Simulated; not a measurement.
# Fe2O4H2, r2SCAN +U: a self-consistent calculation at fixed positions

Program: an electronic-structure code (development build), plane waves with its own PAW datasets. The cell is a known structure type with other elements put in, at an estimated volume. It was generated, and needn't be a real material.

## Input

Lengths are in Å, energies in eV and positions fractional. Keys for the starting density, mixing and convergence are left out.

```yaml
crystal:
  lattice:
    - [4.87056447, 0.0, 0.0]
    - [0.0, 4.3298346, 0.0]
    - [0.0, 0.0, 2.96151912]
  atoms:
    - { symbol: Fe, position: [0.0, 0.2384, 0.0] }
    - { symbol: Fe, position: [0.5, 0.7616, 0.5] }
    - { symbol: O, position: [0.3205, 0.4816, 0.0] }
    - { symbol: O, position: [0.8205, 0.5184, 0.5] }
    - { symbol: O, position: [0.6207, 0.9925, 0.0] }
    - { symbol: O, position: [0.1207, 0.0075, 0.5] }
    - { symbol: H, position: [0.5093, 0.2044, 0.0] }
    - { symbol: H, position: [0.0093, 0.7956, 0.5] }
kpoints:
  mp_grid: { grid: [4, 4, 6], shift: [0.5, 0.0, 0.0] }
magnetization:
  spin_polarized: true
scf:
  occupations: { method: fermi_dirac, width: 0.0162 }
hamiltonian:
  pseudopotentials: { kind: paw }
  xc: r2scan
  hubbard:
    projectors: all-electron-ortho-atomic
    sites: [{ species: Fe, l: d, u_eff: 3.75 }]
basis:
  ecutwfc: 500
```

## Result

- Free energy: -11275.3710 eV per cell, -1409.4214 eV per atom (its zero depends on the PAW datasets)
- Energy extrapolated to zero smearing: -11275.3710 eV per cell
- Valence electrons: 58
- k-points at the start of the run: 48 (the crystal's symmetry wasn't imposed)
- Spin: collinear
- Total spin moment of the cell: about 0.0 μB

Electrons near each atom are the smooth valence density's integral over a sphere (radii in Å: Fe 1.40, O 0.95, H 0.66). The spheres may overlap, only waves up to 11 Å⁻¹ are summed, and the values aren't ionic charges. The spin moments are the program's own, from other spheres that don't overlap.

| Atom | Electrons | Spin moment, μB |
|---|---|---|
| Fe 1 | 16.11 | -3.89 |
| Fe 2 | 16.11 | 3.89 |
| O 3 | 5.78 | 0.02 |
| O 4 | 5.78 | -0.02 |
| O 5 | 5.99 | 0.06 |
| O 6 | 5.99 | -0.06 |
| H 7 | 0.88 | 0.00 |
| H 8 | 0.88 | 0.00 |

Long-wave Fourier components of the smooth valence density, as its integral over the cell times exp(-iG·r), in electrons:

| h k l | d, Å | Re | Im |
|---|---|---|---|
| 0 1 0 | 4.330 | 2.18 | 0.00 |
| 1 1 0 | 3.236 | -1.23 | -21.9 |
| 1 -1 0 | 3.236 | 1.23 | 21.9 |
| 1 0 1 | 2.530 | 10.0 | -1.69 |
| 1 0 -1 | 2.530 | 10.0 | -1.69 |
| 0 1 1 | 2.444 | 0.00 | -20.9 |
| 0 1 -1 | 2.444 | 0.00 | -20.9 |
| 2 0 0 | 2.435 | 15.9 | -1.86 |
| 1 1 1 | 2.185 | -1.01 | 10.9 |
| 1 1 -1 | 2.185 | -1.01 | 10.9 |
| 1 -1 1 | 2.185 | -1.01 | 10.9 |
| 1 -1 -1 | 2.185 | -1.01 | 10.9 |
| 0 2 0 | 2.165 | -4.88 | 0.00 |
| 2 1 0 | 2.123 | 6.03 | -11.7 |

This state isn't known to be the ground state.
